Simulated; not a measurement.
# PrRh2Si2, PBE: a self-consistent calculation at fixed positions

Program: an electronic-structure code (development build), plane waves with its own PAW datasets. The cell is a known structure type with other elements put in, then strained and with its atoms displaced. It was generated, and needn't be a real material.

## Input

Lengths are in Å, energies in eV and positions fractional. Keys for the starting density, mixing and convergence are left out.

```yaml
crystal:
  lattice:
    - [-0.077644, 4.109951, -0.010191]
    - [4.211072, -0.077644, 0.006285]
    - [2.059015, 2.028638, -5.023124]
  atoms:
    - { symbol: Pr, position: [0.988168, 0.005714, 0.023366] }
    - { symbol: Rh, position: [0.772188, 0.288637, 0.474671] }
    - { symbol: Rh, position: [0.217266, 0.70384, 0.508867] }
    - { symbol: Si, position: [0.368913, 0.398886, 0.231144] }
    - { symbol: Si, position: [0.557626, 0.57014, 0.769932] }
kpoints:
  mp_grid: { grid: [5, 5, 4], shift: [0.0, 0.5, 0.5] }
magnetization:
  spin_polarized: false
scf:
  occupations: { method: fermi_dirac }
  lower_state_search: "off"
hamiltonian:
  pseudopotentials: { kind: paw }
  xc: pbe
basis:
  ecutwfc: 420
```

## Result

- Free energy: -21015.7704 eV per cell, -4203.1541 eV per atom (its zero depends on the PAW datasets)
- Energy extrapolated to zero smearing: -21015.5608 eV per cell
- Valence electrons: 55
- k-points at the start of the run: 50
- Spin: not polarised

Electrons near each atom are the smooth valence density's integral over a sphere (radii in Å: Pr 1.40, Rh 1.40, Si 1.40). The spheres may overlap, only waves up to 11 Å⁻¹ are summed, and the values aren't ionic charges.

| Atom | Electrons |
|---|---|
| Pr 1 | 10.45 |
| Rh 2 | 16.50 |
| Rh 3 | 16.48 |
| Si 4 | 3.90 |
| Si 5 | 3.78 |

Long-wave Fourier components of the smooth valence density, as its integral over the cell times exp(-iG·r), in electrons:

| h k l | d, Å | Re | Im |
|---|---|---|---|
| 0 0 1 | 5.021 | -18.5 | -2.84 |
| 0 1 0 | 3.886 | -2.44 | -0.78 |
| 0 1 1 | 3.878 | 9.20 | -1.31 |
| 1 0 1 | 3.808 | 3.45 | -1.25 |
| 1 0 0 | 3.796 | 8.81 | -0.04 |
| 1 -1 0 | 2.996 | -13.7 | 0.72 |
| 1 1 1 | 2.886 | -12.6 | -2.08 |
| 0 1 -1 | 2.623 | 11.9 | 0.33 |
| 0 1 2 | 2.616 | 4.20 | -1.50 |
| 1 0 2 | 2.601 | 4.31 | -0.89 |
| 1 0 -1 | 2.589 | -0.37 | 1.19 |
| 1 -1 1 | 2.579 | 22.7 | 0.97 |
| 1 -1 -1 | 2.567 | 22.6 | 0.29 |
| 0 0 2 | 2.511 | 20.3 | 0.65 |

This state isn't known to be the ground state.
